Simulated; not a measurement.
# ZnBr2O2H4, PBE: a self-consistent calculation at fixed positions

Program: an electronic-structure code (development build), plane waves with its own PAW datasets. The cell is a known structure type with other elements put in, at an estimated volume. It was generated, and needn't be a real material.

## Input

Lengths are in Å, energies in eV and positions fractional. Keys for the starting density, mixing and convergence are left out.

```yaml
crystal:
  lattice:
    - [3.890584, 4.521647, 0.0]
    - [3.890584, -4.521647, 0.0]
    - [0.547464, 0.0, -3.808594]
  atoms:
    - { symbol: Zn, position: [0.0, 0.0, 0.0] }
    - { symbol: Br, position: [0.23866, 0.23866, 0.44156] }
    - { symbol: Br, position: [0.76134, 0.76134, 0.55844] }
    - { symbol: O, position: [0.24273, 0.75727, 0.0] }
    - { symbol: O, position: [0.75727, 0.24273, 0.0] }
    - { symbol: H, position: [0.4224, 0.7704, 0.901] }
    - { symbol: H, position: [0.2296, 0.5776, 0.099] }
    - { symbol: H, position: [0.5776, 0.2296, 0.099] }
    - { symbol: H, position: [0.7704, 0.4224, 0.901] }
kpoints:
  mp_grid: { grid: [3, 3, 5], shift: [0.5, 0.5, 0.5] }
magnetization:
  spin_polarized: false
scf:
  occupations: { method: cold, width: 0.1188 }
  lower_state_search: "off"
hamiltonian:
  pseudopotentials: { kind: paw }
  xc: pbe
basis:
  ecutwfc: 420
```

## Result

- Free energy: -10086.1121 eV per cell, -1120.6791 eV per atom (its zero depends on the PAW datasets)
- Energy extrapolated to zero smearing: -10086.1121 eV per cell
- Valence electrons: 42
- k-points at the start of the run: 16
- Spin: not polarised

Electrons near each atom are the smooth valence density's integral over a sphere (radii in Å: Zn 1.40, Br 1.40, O 0.95, H 0.66). The spheres may overlap, only waves up to 11 Å⁻¹ are summed, and the values aren't ionic charges.

| Atom | Electrons |
|---|---|
| Zn 1 | 10.96 |
| Br 2 | 6.09 |
| Br 3 | 6.09 |
| O 4 | 5.79 |
| O 5 | 5.79 |
| H 6 | 0.78 |
| H 7 | 0.78 |
| H 8 | 0.78 |
| H 9 | 0.78 |

Long-wave Fourier components of the smooth valence density, as the integral over the cell of the density times exp(-iG·r), in electrons:

| h k l | d, Å | Re | Im |
|---|---|---|---|
| 0 1 0 | 5.864 | 10.7 | 0.00 |
| 1 0 0 | 5.864 | 10.7 | 0.00 |
| 1 -1 0 | 4.522 | 7.02 | 0.00 |
| 1 1 0 | 3.851 | 12.3 | 0.00 |
| 0 0 1 | 3.809 | 13.6 | 0.00 |
| 0 1 1 | 3.365 | 5.28 | 0.00 |
| 1 0 1 | 3.365 | 5.28 | 0.00 |
| 0 1 -1 | 3.047 | 10.3 | 0.00 |
| 1 0 -1 | 3.047 | 10.3 | 0.00 |
| 0 2 0 | 2.932 | -6.45 | 0.00 |
| 2 0 0 | 2.932 | -6.45 | 0.00 |
| 1 1 1 | 2.924 | 23.2 | 0.00 |
| 1 -1 1 | 2.913 | -6.42 | 0.00 |
| 1 -1 -1 | 2.913 | -6.42 | 0.00 |

This state isn't known to be the ground state.
